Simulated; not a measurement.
# Ba2Te8Al4, r2SCAN: a self-consistent calculation at fixed positions

Program: an electronic-structure code (development build), plane waves with its own PAW datasets. The cell is a slab in vacuum. It was generated, and needn't be a real material.

## Input

Lengths are in Å, energies in eV and positions fractional. Keys for the starting density, mixing and convergence are left out.

```yaml
crystal:
  lattice:
    - [11.103291, 0.0, 0.0]
    - [-0.061514, 8.530085, 0.0]
    - [0.0, 0.0, 20.68904583]
  atoms:
    - { symbol: Ba, position: [0.174201, 0.261702, 0.42906696] }
    - { symbol: Ba, position: [0.474392, 0.752161, 0.553051] }
    - { symbol: Te, position: [0.674496, 0.100957, 0.53828993] }
    - { symbol: Te, position: [0.356086, 0.908594, 0.41084543] }
    - { symbol: Te, position: [0.456117, 0.405627, 0.44814486] }
    - { symbol: Te, position: [0.768035, 0.579995, 0.58345886] }
    - { symbol: Te, position: [0.851242, 0.414475, 0.4131694] }
    - { symbol: Te, position: [0.152693, 0.603118, 0.53581369] }
    - { symbol: Te, position: [0.245743, 0.098782, 0.58915457] }
    - { symbol: Te, position: [0.959369, 0.92772, 0.45448112] }
    - { symbol: Al, position: [0.44504, 0.265983, 0.56128233] }
    - { symbol: Al, position: [0.143527, 0.759834, 0.43103957] }
    - { symbol: Al, position: [0.647601, 0.239135, 0.43094737] }
    - { symbol: Al, position: [0.969673, 0.731531, 0.56508995] }
kpoints:
  mp_grid: { grid: [2, 2, 1], shift: [0.5, 0.0, 0.0] }
magnetization:
  spin_polarized: false
scf:
  occupations: { method: fermi_dirac }
  lower_state_search: "off"
hamiltonian:
  pseudopotentials: { kind: paw }
  xc: r2scan
efield:
  axis: 3
  dipole_correction: true
  amplitude: -0.135
basis:
  ecutwfc: 500
```

## Result

- Free energy: -70054.6314 eV per cell, -5003.9022 eV per atom (its zero depends on the PAW datasets)
- Energy extrapolated to zero smearing: -70054.5267 eV per cell
- Valence electrons: 160
- k-points at the start of the run: 2
- Spin: not polarised

Electrons near each atom are the smooth valence density's integral over a sphere (radii in Å: Ba 1.40, Te 1.40, Al 1.40). The spheres may overlap, only waves up to 11 Å⁻¹ are summed, and the values aren't ionic charges.

| Atom | Electrons |
|---|---|
| Ba 1 | 7.29 |
| Ba 2 | 7.28 |
| Te 3 | 14.11 |
| Te 4 | 14.10 |
| Te 5 | 14.23 |
| Te 6 | 14.06 |
| Te 7 | 14.02 |
| Te 8 | 14.31 |
| Te 9 | 14.05 |
| Te 10 | 14.13 |
| Al 11 | 1.77 |
| Al 12 | 1.96 |
| Al 13 | 1.90 |
| Al 14 | 1.96 |

Long-wave Fourier components of the smooth valence density, as its integral over the cell times exp(-iG·r), in electrons:

| h k l | d, Å | Re | Im |
|---|---|---|---|
| 0 0 1 | 20.689 | -143 | -3.60 |
| 1 0 0 | 11.103 | -0.83 | -8.49 |
| 0 0 2 | 10.345 | 99.4 | 5.70 |
| 1 0 1 | 9.783 | -2.05 | 5.09 |
| 1 0 -1 | 9.783 | 3.53 | 9.27 |
| 0 1 0 | 8.530 | -0.64 | -2.66 |
| 0 1 1 | 7.886 | -4.52 | 2.12 |
| 0 1 -1 | 7.886 | 5.83 | 1.66 |
| 1 0 2 | 7.569 | 4.52 | 0.00 |
| 1 0 -2 | 7.569 | -5.46 | -7.72 |
| 0 0 3 | 6.896 | -44.0 | -5.46 |
| 1 -1 0 | 6.788 | -8.56 | -26.5 |
| 1 1 0 | 6.741 | -0.14 | -8.06 |
| 0 1 2 | 6.581 | 8.75 | -0.16 |

This state isn't known to be the ground state.
